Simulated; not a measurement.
# S2PtRb2, PBE: a self-consistent calculation at fixed positions

Program: an electronic-structure code (development build), plane waves with its own PAW datasets. The cell is strained, with displaced atoms. It was generated, and needn't be a real material.

## Input

Lengths are in Å, energies in eV and positions fractional. Keys for the starting density, mixing and convergence are left out.

```yaml
crystal:
  lattice:
    - [-0.091434, 0.1628, 3.670239]
    - [5.012294, -3.74261, 1.547238]
    - [5.154013, 3.810319, -1.795165]
  atoms:
    - { symbol: S, position: [0.653576, 0.809308, 0.166943] }
    - { symbol: S, position: [0.311765, 0.206746, 0.826321] }
    - { symbol: Pt, position: [0.997423, 0.034652, 0.980828] }
    - { symbol: Rb, position: [0.508766, 0.672546, 0.711409] }
    - { symbol: Rb, position: [0.509399, 0.331349, 0.300107] }
kpoints:
  mp_grid: { grid: [5, 3, 3], shift: [0.5, 0.0, 0.0] }
magnetization:
  spin_polarized: false
scf:
  occupations: { method: fermi_dirac }
  lower_state_search: "off"
hamiltonian:
  pseudopotentials: { kind: paw }
  xc: pbe
basis:
  ecutwfc: 420
```

## Result

- Free energy: -20865.4910 eV per cell, -4173.0982 eV per atom (its zero depends on the PAW datasets)
- Energy extrapolated to zero smearing: -20865.4902 eV per cell
- Valence electrons: 48
- k-points at the start of the run: 23
- Spin: not polarised

Electrons near each atom are the smooth valence density's integral over a sphere (radii in Å: S 1.32, Pt 1.40, Rb 1.40). The spheres may overlap, only waves up to 11 Å⁻¹ are summed, and the values aren't ionic charges.

| Atom | Electrons |
|---|---|
| S 1 | 5.37 |
| S 2 | 5.77 |
| Pt 3 | 17.35 |
| Rb 4 | 7.47 |
| Rb 5 | 7.47 |

Long-wave Fourier components of the smooth valence density, as the integral over the cell of the density times exp(-iG·r), in electrons:

| h k l | d, Å | Re | Im |
|---|---|---|---|
| 0 0 1 | 6.181 | 16.7 | 2.15 |
| 0 1 0 | 6.084 | 11.8 | -3.47 |
| 0 1 1 | 5.078 | 14.6 | -1.28 |
| 0 1 -1 | 3.846 | 17.7 | -3.69 |
| 1 0 -1 | 3.497 | 8.24 | -1.94 |
| 1 0 0 | 3.420 | -0.59 | 0.42 |
| 1 1 0 | 3.387 | 10.0 | -3.13 |
| 1 1 -1 | 3.196 | 0.39 | -3.42 |
| 0 1 2 | 3.118 | 22.0 | -0.39 |
| 0 0 2 | 3.091 | 0.40 | 3.05 |
| 0 2 1 | 3.080 | 19.3 | -3.96 |
| 0 2 0 | 3.042 | 0.95 | -4.06 |
| 1 -1 -1 | 2.890 | 14.7 | 0.94 |
| 1 1 1 | 2.786 | 12.6 | -1.65 |

This state isn't known to be the ground state.
